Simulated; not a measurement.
# Cu2F3I, PBE with spin-orbit coupling: a self-consistent calculation at fixed positions

Program: an electronic-structure code (development build), plane waves with its own PAW datasets. The cell is a crystal's, with a point defect. It was generated, and needn't be a real material.

## Input

Lengths are in Å, energies in eV and positions fractional. Keys for the starting density, mixing and convergence are left out.

```yaml
crystal:
  lattice:
    - [5.366246, -0.02827, 0.039114]
    - [-0.027962, 5.170347, -0.00934]
    - [-0.422735, -0.004409, 3.721602]
  atoms:
    - { symbol: Cu, position: [0.007311, 0.993494, 0.975738], spin: 1, spin_axis: [-0.11286, -0.00118, 0.99361] }
    - { symbol: Cu, position: [0.508347, 0.50003, 0.52998], spin: 1, spin_axis: [-0.11286, -0.00118, 0.99361] }
    - { symbol: F, position: [0.28723, 0.283342, 0.062351] }
    - { symbol: F, position: [0.192475, 0.796254, 0.473613] }
    - { symbol: I, position: [0.713355, 0.691758, 0.941302] }
    - { symbol: F, position: [0.811759, 0.195152, 0.559287] }
kpoints:
  mp_grid: { grid: [4, 4, 5], shift: [0.5, 0.0, 0.5] }
magnetization:
  noncollinear: true
  spin_orbit: true
scf:
  occupations: { method: fermi_dirac }
hamiltonian:
  pseudopotentials: { kind: paw_fr }
  xc: pbe
basis:
  ecutwfc: 420
```

## Result

- Free energy: -23187.5539 eV per cell, -3864.5923 eV per atom (its zero depends on the PAW datasets)
- Energy extrapolated to zero smearing: -23187.4851 eV per cell
- Valence electrons: 76
- k-points at the start of the run: 80
- Spin: spinor wavefunctions, with every site's spin moment under 0.01 μB

Electrons near each atom are the smooth valence density's integral over a sphere (radii in Å: Cu 1.40, F 0.96, I 1.40). The spheres may overlap, only waves up to 11 Å⁻¹ are summed, and the values aren't ionic charges.

| Atom | Electrons |
|---|---|
| Cu 1 | 18.46 |
| Cu 2 | 18.68 |
| F 3 | 6.62 |
| F 4 | 6.59 |
| I 5 | 15.53 |
| F 6 | 6.62 |

Long-wave Fourier components of the smooth valence density, as its integral over the cell times exp(-iG·r), in electrons:

| h k l | d, Å | Re | Im |
|---|---|---|---|
| 1 0 0 | 5.336 | 0.08 | 7.31 |
| 0 1 0 | 5.170 | -2.27 | 7.39 |
| 1 -1 0 | 3.734 | 39.6 | -3.53 |
| 0 0 1 | 3.725 | 5.12 | 8.52 |
| 1 1 0 | 3.693 | 28.0 | -4.78 |
| 1 0 -1 | 3.218 | 30.5 | 4.00 |
| 0 1 -1 | 3.027 | 23.7 | 5.11 |
| 0 1 1 | 3.017 | 18.0 | 3.00 |
| 1 0 1 | 2.913 | 12.9 | 2.57 |
| 1 -1 -1 | 2.736 | 22.1 | -7.27 |
| 1 1 -1 | 2.728 | -24.3 | -6.85 |
| 2 0 0 | 2.668 | 7.17 | -4.27 |
| 0 2 0 | 2.585 | 7.84 | -3.23 |
| 1 -1 1 | 2.547 | 19.0 | 3.35 |

This state isn't known to be the ground state.
